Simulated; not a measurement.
# Eu2Sn3B, PBE: a self-consistent calculation at fixed positions

Program: an electronic-structure code (development build), plane waves with its own PAW datasets. The cell is a crystal's, with a point defect. It was generated, and needn't be a real material.

## Input

Lengths are in Å, energies in eV and positions fractional. Keys for the starting density, mixing and convergence are left out.

```yaml
crystal:
  lattice:
    - [-2.286161, 3.940841, 3.94586]
    - [4.64038, -0.076136, 0.11741]
    - [2.161196, 3.818218, -3.899448]
  atoms:
    - { symbol: Eu, position: [0.304047, 0.066127, 0.178053] }
    - { symbol: Eu, position: [0.693815, 0.954754, 0.802348] }
    - { symbol: Sn, position: [0.098121, 0.676042, 0.759193] }
    - { symbol: B, position: [0.749399, 0.661387, 0.414644] }
    - { symbol: Sn, position: [0.891382, 0.332666, 0.218403] }
    - { symbol: Sn, position: [0.274487, 0.360616, 0.608624] }
kpoints:
  mp_grid: { grid: [3, 5, 3], shift: [0.5, 0.0, 0.0] }
magnetization:
  spin_polarized: false
scf:
  occupations: { method: fermi_dirac }
  lower_state_search: "off"
hamiltonian:
  pseudopotentials: { kind: paw }
  xc: pbe
basis:
  ecutwfc: 420
```

## Result

- Free energy: -35747.6058 eV per cell, -5957.9343 eV per atom (its zero depends on the PAW datasets)
- Energy extrapolated to zero smearing: -35746.7434 eV per cell
- Valence electrons: 79
- k-points at the start of the run: 23
- Spin: not polarised

Electrons near each atom are the smooth valence density's integral over a sphere (radii in Å: Eu 1.40, Sn 1.40, B 1.15). The spheres may overlap, only waves up to 11 Å⁻¹ are summed, and the values aren't ionic charges.

| Atom | Electrons |
|---|---|
| Eu 1 | 14.79 |
| Eu 2 | 14.76 |
| Sn 3 | 12.51 |
| B 4 | 2.23 |
| Sn 5 | 12.33 |
| Sn 6 | 12.47 |

Long-wave Fourier components of the smooth valence density, as its integral over the cell times exp(-iG·r), in electrons:

| h k l | d, Å | Re | Im |
|---|---|---|---|
| 1 0 0 | 5.590 | 7.30 | -8.58 |
| 0 0 1 | 5.517 | 2.49 | 6.99 |
| 0 1 0 | 4.094 | 5.45 | -7.40 |
| 1 -1 0 | 4.037 | -7.90 | 3.05 |
| 1 0 -1 | 3.977 | 1.59 | 6.42 |
| 0 1 1 | 3.922 | -6.13 | 0.17 |
| 1 -1 -1 | 3.920 | 6.99 | -7.35 |
| 1 0 1 | 3.878 | -1.24 | 4.80 |
| 0 1 -1 | 2.887 | 25.3 | 3.77 |
| 1 1 0 | 2.863 | -15.4 | 5.95 |
| 1 -1 1 | 2.847 | -21.1 | -0.56 |
| 2 -1 0 | 2.805 | -28.3 | -8.82 |
| 2 0 0 | 2.795 | -18.3 | 2.36 |
| 1 1 1 | 2.784 | -30.8 | -7.73 |

This state isn't known to be the ground state.
